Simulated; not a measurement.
# ReCu, r2SCAN +U: a self-consistent calculation at fixed positions

Program: an electronic-structure code (development build), plane waves with its own PAW datasets. The cell is a known structure type with other elements put in, at an estimated volume. It was generated, and needn't be a real material.

## Input

Lengths are in Å, energies in eV and positions fractional. Keys for the starting density, mixing and convergence are left out.

```yaml
crystal:
  lattice:
    - [0.0, 2.365306, 2.365306]
    - [2.365306, 0.0, 2.365306]
    - [2.365306, 2.365306, 0.0]
  atoms:
    - { symbol: Re, position: [0.0, 0.0, 0.0] }
    - { symbol: Cu, position: [0.5, 0.5, 0.5] }
kpoints:
  mp_grid: { grid: [7, 7, 7], shift: [0.0, 0.0, 0.0] }
magnetization:
  spin_polarized: false
scf:
  occupations: { method: fermi_dirac }
  lower_state_search: "off"
hamiltonian:
  pseudopotentials: { kind: paw }
  xc: r2scan
  hubbard:
    projectors: all-electron-ortho-atomic
    sites:
      - { species: Cu, l: d, u_eff: 6.76 }
      - { species: Re, l: d, u_eff: 0.86 }
basis:
  ecutwfc: 500
```

## Result

- Free energy: -17506.6267 eV per cell, -8753.3133 eV per atom (its zero depends on the PAW datasets)
- Energy extrapolated to zero smearing: -17506.6021 eV per cell
- Valence electrons: 34
- k-points at the start of the run: 20
- Spin: not polarised

Electrons near each atom are the smooth valence density's integral over a sphere (radii in Å: Re 1.40, Cu 1.40). The spheres may overlap, only waves up to 11 Å⁻¹ are summed, and the values aren't ionic charges.

| Atom | Electrons |
|---|---|
| Re 1 | 13.70 |
| Cu 2 | 19.92 |

Eigenvalues of the Hubbard occupation matrices (for one spin):

- Re 1 5d: 0.57 0.57 0.57 0.71 0.71
- Cu 2 3d: 0.95 0.95 0.99 0.99 0.99

Long-wave Fourier components of the smooth valence density, as its integral over the cell times exp(-iG·r), in electrons:

| h k l | d, Å | Re | Im |
|---|---|---|---|
| 0 0 1 | 2.731 | -6.65 | 0.00 |
| 0 1 0 | 2.731 | -6.65 | 0.00 |
| 1 0 0 | 2.731 | -6.65 | 0.00 |
| 1 1 1 | 2.731 | -6.65 | 0.00 |
| 0 1 1 | 2.365 | 18.8 | 0.00 |
| 1 0 1 | 2.365 | 18.8 | 0.00 |
| 1 1 0 | 2.365 | 18.8 | 0.00 |
| 0 1 -1 | 1.673 | 12.8 | 0.00 |
| 1 0 -1 | 1.673 | 12.8 | 0.00 |
| 1 1 2 | 1.673 | 12.8 | 0.00 |
| 1 2 1 | 1.673 | 12.8 | 0.00 |
| 1 -1 0 | 1.673 | 12.8 | 0.00 |
| 2 1 1 | 1.673 | 12.8 | 0.00 |
| 0 1 2 | 1.426 | -6.07 | 0.00 |

This state isn't known to be the ground state.
